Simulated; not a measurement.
# Rh3BLu, r2SCAN: a self-consistent calculation at fixed positions

Program: an electronic-structure code (development build), plane waves with its own PAW datasets. The cell is strained, with displaced atoms. It was generated, and needn't be a real material.

## Input

Lengths are in Å, energies in eV and positions fractional. Keys for the starting density, mixing and convergence are left out.

```yaml
crystal:
  lattice:
    - [4.073034, 0.024561, -0.060586]
    - [0.024561, 3.947363, -0.031522]
    - [-0.060586, -0.031522, 4.213743]
  atoms:
    - { symbol: Rh, position: [0.001825, 0.495925, 0.501566] }
    - { symbol: Rh, position: [0.494871, 0.000549, 0.496261] }
    - { symbol: Rh, position: [0.501259, 0.492957, 0.990988] }
    - { symbol: B, position: [0.506666, 0.51437, 0.511394] }
    - { symbol: Lu, position: [0.00995, 0.994054, 0.005069] }
kpoints:
  mp_grid: { grid: [5, 5, 4], shift: [0.5, 0.0, 0.5] }
magnetization:
  spin_polarized: false
scf:
  occupations: { method: methfessel_paxton, width: 0.0276 }
  lower_state_search: "off"
hamiltonian:
  pseudopotentials: { kind: paw }
  xc: r2scan
basis:
  ecutwfc: 500
```

## Result

- Free energy: -34150.0100 eV per cell, -6830.0020 eV per atom (its zero depends on the PAW datasets)
- Energy extrapolated to zero smearing: -34150.0099 eV per cell
- Valence electrons: 79
- k-points at the start of the run: 50
- Spin: not polarised

Electrons near each atom are the smooth valence density's integral over a sphere (radii in Å: Rh 1.40, B 1.15, Lu 1.40). The spheres may overlap, only waves up to 11 Å⁻¹ are summed, and the values aren't ionic charges.

| Atom | Electrons |
|---|---|
| Rh 1 | 16.67 |
| Rh 2 | 16.77 |
| Rh 3 | 16.60 |
| B 4 | 3.77 |
| Lu 5 | 23.06 |

Long-wave Fourier components of the smooth valence density, as its integral over the cell times exp(-iG·r), in electrons:

| h k l | d, Å | Re | Im |
|---|---|---|---|
| 0 0 1 | 4.212 | 4.87 | 0.08 |
| 1 0 0 | 4.072 | 4.88 | -1.64 |
| 0 1 0 | 3.947 | 4.93 | -0.03 |
| 1 0 -1 | 2.971 | 7.78 | 0.32 |
| 0 1 -1 | 2.902 | 7.66 | 1.92 |
| 1 0 1 | 2.886 | 7.58 | -1.46 |
| 0 1 1 | 2.858 | 7.69 | -1.23 |
| 1 1 0 | 2.851 | 7.62 | -0.68 |
| 1 -1 0 | 2.817 | 7.51 | -2.10 |
| 1 1 -1 | 2.396 | 39.4 | 0.23 |
| 1 -1 -1 | 2.352 | 38.6 | -2.14 |
| 1 -1 1 | 2.332 | 38.2 | -1.73 |
| 1 1 1 | 2.327 | 38.2 | 0.61 |
| 0 0 2 | 2.106 | 35.3 | 0.08 |

This state isn't known to be the ground state.
